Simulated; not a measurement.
# Pb2CoTeO6, PBE0: a self-consistent calculation at fixed positions

Program: an electronic-structure code (development build), plane waves with its own PAW datasets. The cell matches entry 2002812 of the Crystallography Open Database, at 1.004 times its volume per atom.

## Input

Lengths are in Å, energies in eV and positions fractional. Keys for the starting density, mixing and convergence are left out.

```yaml
crystal:
  lattice:
    - [-2.834093, 2.834093, 4.006808]
    - [2.834093, -2.834093, 4.006808]
    - [2.834093, 2.834093, -4.006808]
  atoms:
    - { symbol: Pb, position: [0.25, 0.75, 0.5] }
    - { symbol: Pb, position: [0.75, 0.25, 0.5] }
    - { symbol: Co, position: [0.0, 0.0, 0.0] }
    - { symbol: Te, position: [0.5, 0.5, 0.0] }
    - { symbol: O, position: [0.26145, 0.26145, 0.5229] }
    - { symbol: O, position: [0.26145, 0.73855, 0.0] }
    - { symbol: O, position: [0.73855, 0.73855, 0.4771] }
    - { symbol: O, position: [0.73855, 0.26145, 0.0] }
    - { symbol: O, position: [0.2596, 0.2596, 0.0] }
    - { symbol: O, position: [0.7404, 0.7404, 0.0] }
kpoints:
  mp_grid: { grid: [2, 2, 3], shift: [0, 0, 0] }
magnetization:
  spin_polarized: false
scf:
  occupations: { method: fermi_dirac }
hamiltonian:
  pseudopotentials: { kind: paw }
  xc: pbe0
total_charge: -2
basis:
  ecutwfc: 420
```

## Result

The hybrid ran on the mesh above. Its free energy and density were then corrected to a 4×4×5 mesh, by adding the change that a PBE run showed between the two meshes.

- Free energy: -39291.7384 eV per cell, -3929.1738 eV per atom (its zero depends on the PAW datasets)
- Valence electrons: 99
- k-points at the start of the run: 6
- Spin: not polarised

Electrons near each atom are the smooth valence density's integral over a sphere (radii in Å: Pb 1.40, Co 1.39, Te 1.40, O 0.95). The spheres may overlap, only waves up to 11 Å⁻¹ are summed, and the values aren't ionic charges.

| Atom | Electrons |
|---|---|
| Pb 1 | 11.88 |
| Pb 2 | 11.88 |
| Co 3 | 16.82 |
| Te 4 | 15.63 |
| O 5 | 5.81 |
| O 6 | 5.82 |
| O 7 | 5.81 |
| O 8 | 5.82 |
| O 9 | 5.81 |
| O 10 | 5.81 |

Long-wave Fourier components of the smooth valence density, as its integral over the cell times exp(-iG·r), in electrons:

| h k l | d, Å | Re | Im |
|---|---|---|---|
| 0 1 0 | 4.628 | 0.43 | 0.00 |
| 0 1 -1 | 4.628 | 0.43 | 0.00 |
| 1 0 0 | 4.628 | 0.43 | 0.00 |
| 1 0 -1 | 4.628 | 0.43 | 0.00 |
| 0 0 1 | 4.008 | 16.9 | 0.00 |
| 1 -1 0 | 4.008 | 17.0 | 0.00 |
| 1 1 -1 | 4.007 | 16.9 | 0.00 |
| 1 -1 1 | 2.834 | 26.5 | 0.00 |
| 1 -1 -1 | 2.834 | 26.5 | 0.00 |
| 0 2 -1 | 2.834 | 26.5 | 0.00 |
| 1 1 0 | 2.834 | 26.3 | 0.00 |
| 1 1 -2 | 2.834 | 26.4 | 0.00 |
| 2 0 -1 | 2.834 | 26.5 | 0.00 |
| 0 1 1 | 2.417 | 4.21 | 0.00 |

This state isn't known to be the ground state.
